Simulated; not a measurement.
# MnLi15Cl16, r2SCAN: a self-consistent calculation at fixed positions

Program: an electronic-structure code (development build), plane waves with its own PAW datasets. The cell is a crystal's, with a point defect. It was generated, and needn't be a real material.

## Input

Lengths are in Å, energies in eV and positions fractional. Keys for the starting density, mixing and convergence are left out.

```yaml
crystal:
  lattice:
    - [-5.14164003, 5.14164003, 5.14164003]
    - [5.14164003, -5.14164003, 5.14164003]
    - [5.14164003, 5.14164003, -5.14164003]
  atoms:
    - { symbol: Mn, position: [0.0, 0.0, 0.0], spin: 5.0 }
    - { symbol: Li, position: [0.0, 0.25, 0.75] }
    - { symbol: Li, position: [0.0, 0.5, 0.5] }
    - { symbol: Li, position: [0.0, 0.75, 0.25] }
    - { symbol: Li, position: [0.25, 0.0, 0.75] }
    - { symbol: Li, position: [0.25, 0.25, 0.5] }
    - { symbol: Li, position: [0.25, 0.5, 0.25] }
    - { symbol: Li, position: [0.25, 0.75, 0.0] }
    - { symbol: Li, position: [0.5, 0.0, 0.5] }
    - { symbol: Li, position: [0.5, 0.25, 0.25] }
    - { symbol: Li, position: [0.5, 0.5, 0.0] }
    - { symbol: Li, position: [0.5, 0.75, 0.75] }
    - { symbol: Li, position: [0.75, 0.0, 0.25] }
    - { symbol: Li, position: [0.75, 0.25, 0.0] }
    - { symbol: Li, position: [0.75, 0.5, 0.75] }
    - { symbol: Li, position: [0.75, 0.75, 0.5] }
    - { symbol: Cl, position: [0.5, 0.5, 0.5] }
    - { symbol: Cl, position: [0.5, 0.75, 0.25] }
    - { symbol: Cl, position: [0.5, 0.0, 0.0] }
    - { symbol: Cl, position: [0.5, 0.25, 0.75] }
    - { symbol: Cl, position: [0.75, 0.5, 0.25] }
    - { symbol: Cl, position: [0.748636407, 0.748636407, 0.0] }
    - { symbol: Cl, position: [0.748636407, 0.0, 0.748636407] }
    - { symbol: Cl, position: [0.75, 0.25, 0.5] }
    - { symbol: Cl, position: [0.0, 0.5, 0.0] }
    - { symbol: Cl, position: [0.0, 0.748636407, 0.748636407] }
    - { symbol: Cl, position: [0.0, 0.0, 0.5] }
    - { symbol: Cl, position: [0.0, 0.251363593, 0.251363593] }
    - { symbol: Cl, position: [0.25, 0.5, 0.75] }
    - { symbol: Cl, position: [0.25, 0.75, 0.5] }
    - { symbol: Cl, position: [0.251363593, 0.0, 0.251363593] }
    - { symbol: Cl, position: [0.251363593, 0.251363593, 0.0] }
kpoints:
  mp_grid: { grid: [3, 3, 3], shift: [0.5, 0.5, 0.5] }
magnetization:
  spin_polarized: true
scf:
  occupations: { method: fermi_dirac, width: 0.0218 }
hamiltonian:
  pseudopotentials: { kind: paw }
  xc: r2scan
basis:
  ecutwfc: 500
total_charge: 1
```

## Result

- Free energy: -24386.6138 eV per cell, -762.0817 eV per atom (its zero depends on the PAW datasets)
- Energy extrapolated to zero smearing: -24386.6138 eV per cell
- Valence electrons: 171
- k-points at the start of the run: 4
- Spin: collinear
- Total spin moment of the cell: about 5.0 μB

Electrons near each atom are the smooth valence density's integral over a sphere (radii in Å: Mn 1.40, Li 1.40, Cl 1.28). The spheres may overlap, only waves up to 11 Å⁻¹ are summed, and the values aren't ionic charges. The spin moments are the program's own, from other spheres that don't overlap.

| Atom | Electrons | Spin moment, μB |
|---|---|---|
| Mn 1 | 13.74 | 4.50 |
| Li 2 | 2.61 | 0.00 |
| Li 3 | 2.61 | 0.00 |
| Li 4 | 2.61 | 0.00 |
| Li 5 | 2.61 | 0.00 |
| Li 6 | 2.61 | 0.00 |
| Li 7 | 2.61 | 0.00 |
| Li 8 | 2.61 | 0.00 |
| Li 9 | 2.61 | 0.00 |
| Li 10 | 2.61 | 0.00 |
| Li 11 | 2.61 | 0.00 |
| Li 12 | 2.61 | 0.00 |
| Li 13 | 2.61 | 0.00 |
| Li 14 | 2.61 | 0.00 |
| Li 15 | 2.61 | 0.00 |
| Li 16 | 2.61 | 0.00 |
| Cl 17 | 6.27 | 0.00 |
| Cl 18 | 6.27 | 0.00 |
| Cl 19 | 6.27 | 0.00 |
| Cl 20 | 6.27 | 0.00 |
| Cl 21 | 6.27 | 0.00 |
| Cl 22 | 6.28 | 0.03 |
| Cl 23 | 6.28 | 0.03 |
| Cl 24 | 6.27 | 0.00 |
| Cl 25 | 6.27 | 0.00 |
| Cl 26 | 6.28 | 0.03 |
| Cl 27 | 6.27 | 0.00 |
| Cl 28 | 6.28 | 0.03 |
| Cl 29 | 6.27 | 0.00 |
| Cl 30 | 6.27 | 0.00 |
| Cl 31 | 6.28 | 0.03 |
| Cl 32 | 6.28 | 0.03 |

Long-wave Fourier components of the smooth valence density, as its integral over the cell times exp(-iG·r), in electrons:

| h k l | d, Å | Re | Im |
|---|---|---|---|
| 0 0 1 | 7.271 | 10.8 | 0.00 |
| 0 1 0 | 7.271 | 10.8 | 0.00 |
| 0 1 -1 | 7.271 | 10.8 | 0.00 |
| 1 0 0 | 7.271 | 10.8 | 0.00 |
| 1 0 -1 | 7.271 | 10.8 | 0.00 |
| 1 -1 0 | 7.271 | 10.8 | 0.00 |
| 1 1 -1 | 5.142 | 10.3 | 0.00 |
| 1 -1 1 | 5.142 | 10.3 | 0.00 |
| 1 -1 -1 | 5.142 | 10.3 | 0.00 |
| 2 -1 0 | 4.198 | 9.79 | 0.00 |
| 0 1 1 | 4.198 | 9.79 | 0.00 |
| 0 1 -2 | 4.198 | 9.79 | 0.00 |
| 0 2 -1 | 4.198 | 9.79 | 0.00 |
| 1 0 1 | 4.198 | 9.79 | 0.00 |

This state isn't known to be the ground state.
